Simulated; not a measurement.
# Ca4O6Cl2Mn2, PBE: a self-consistent calculation at fixed positions

Program: an electronic-structure code (development build), plane waves with its own PAW datasets. The cell is a known structure type with other elements put in, then strained and with its atoms displaced. It was generated, and needn't be a real material.

## Input

Lengths are in Å, energies in eV and positions fractional. Keys for the starting density, mixing and convergence are left out.

```yaml
crystal:
  lattice:
    - [3.789442, -0.001488, 0.006717]
    - [-0.001488, 3.786407, -0.002043]
    - [0.025769, -0.007839, 14.358595]
  atoms:
    - { symbol: Ca, position: [0.249225, 0.247165, 0.341924] }
    - { symbol: Ca, position: [0.7479, 0.743698, 0.654374] }
    - { symbol: O, position: [0.747524, 0.243171, 0.23061] }
    - { symbol: O, position: [0.250444, 0.753499, 0.232497] }
    - { symbol: O, position: [0.255818, 0.75575, 0.769313] }
    - { symbol: O, position: [0.746702, 0.247408, 0.766979] }
    - { symbol: Cl, position: [0.740633, 0.746151, 0.426574] }
    - { symbol: Cl, position: [0.240215, 0.251493, 0.571498] }
    - { symbol: O, position: [0.746774, 0.745037, 0.074093] }
    - { symbol: O, position: [0.259582, 0.251151, 0.928264] }
    - { symbol: Ca, position: [0.248477, 0.251688, 0.090676] }
    - { symbol: Ca, position: [0.755298, 0.755494, 0.909336] }
    - { symbol: Mn, position: [0.757817, 0.754327, 0.212769] }
    - { symbol: Mn, position: [0.251369, 0.253064, 0.787265] }
kpoints:
  mp_grid: { grid: [5, 5, 2], shift: [0.0, 0.0, 0.5] }
magnetization:
  spin_polarized: false
scf:
  occupations: { method: fermi_dirac }
  lower_state_search: "off"
hamiltonian:
  pseudopotentials: { kind: paw }
  xc: pbe
basis:
  ecutwfc: 420
```

## Result

- Free energy: -20644.6210 eV per cell, -1474.6158 eV per atom (its zero depends on the PAW datasets)
- Energy extrapolated to zero smearing: -20644.4311 eV per cell
- Valence electrons: 120
- k-points at the start of the run: 25
- Spin: not polarised

Electrons near each atom are the smooth valence density's integral over a sphere (radii in Å: Ca 1.40, O 0.95, Cl 1.28, Mn 1.40). The spheres may overlap, only waves up to 11 Å⁻¹ are summed, and the values aren't ionic charges.

| Atom | Electrons |
|---|---|
| Ca 1 | 8.47 |
| Ca 2 | 8.44 |
| O 3 | 5.71 |
| O 4 | 5.70 |
| O 5 | 5.70 |
| O 6 | 5.70 |
| Cl 7 | 6.25 |
| Cl 8 | 6.25 |
| O 9 | 5.59 |
| O 10 | 5.59 |
| Ca 11 | 8.41 |
| Ca 12 | 8.39 |
| Mn 13 | 15.48 |
| Mn 14 | 15.42 |

Long-wave Fourier components of the smooth valence density, as its integral over the cell times exp(-iG·r), in electrons:

| h k l | d, Å | Re | Im |
|---|---|---|---|
| 0 0 1 | 14.358 | 13.6 | -0.28 |
| 0 0 2 | 7.179 | -31.8 | -0.20 |
| 0 0 3 | 4.786 | -11.1 | 0.41 |
| 1 0 0 | 3.789 | -0.08 | -0.01 |
| 0 1 0 | 3.786 | 0.34 | -0.02 |
| 1 0 1 | 3.667 | 12.7 | -0.85 |
| 0 1 -1 | 3.662 | -12.6 | 0.52 |
| 1 0 -1 | 3.661 | -12.8 | 0.54 |
| 0 1 1 | 3.660 | 13.1 | -0.77 |
| 0 0 4 | 3.590 | 9.14 | -0.34 |
| 1 0 2 | 3.356 | 11.4 | -0.57 |
| 0 1 -2 | 3.351 | -11.8 | -0.30 |
| 0 1 2 | 3.348 | 10.3 | 0.45 |
| 1 0 -2 | 3.346 | -11.7 | 0.72 |

This state isn't known to be the ground state.
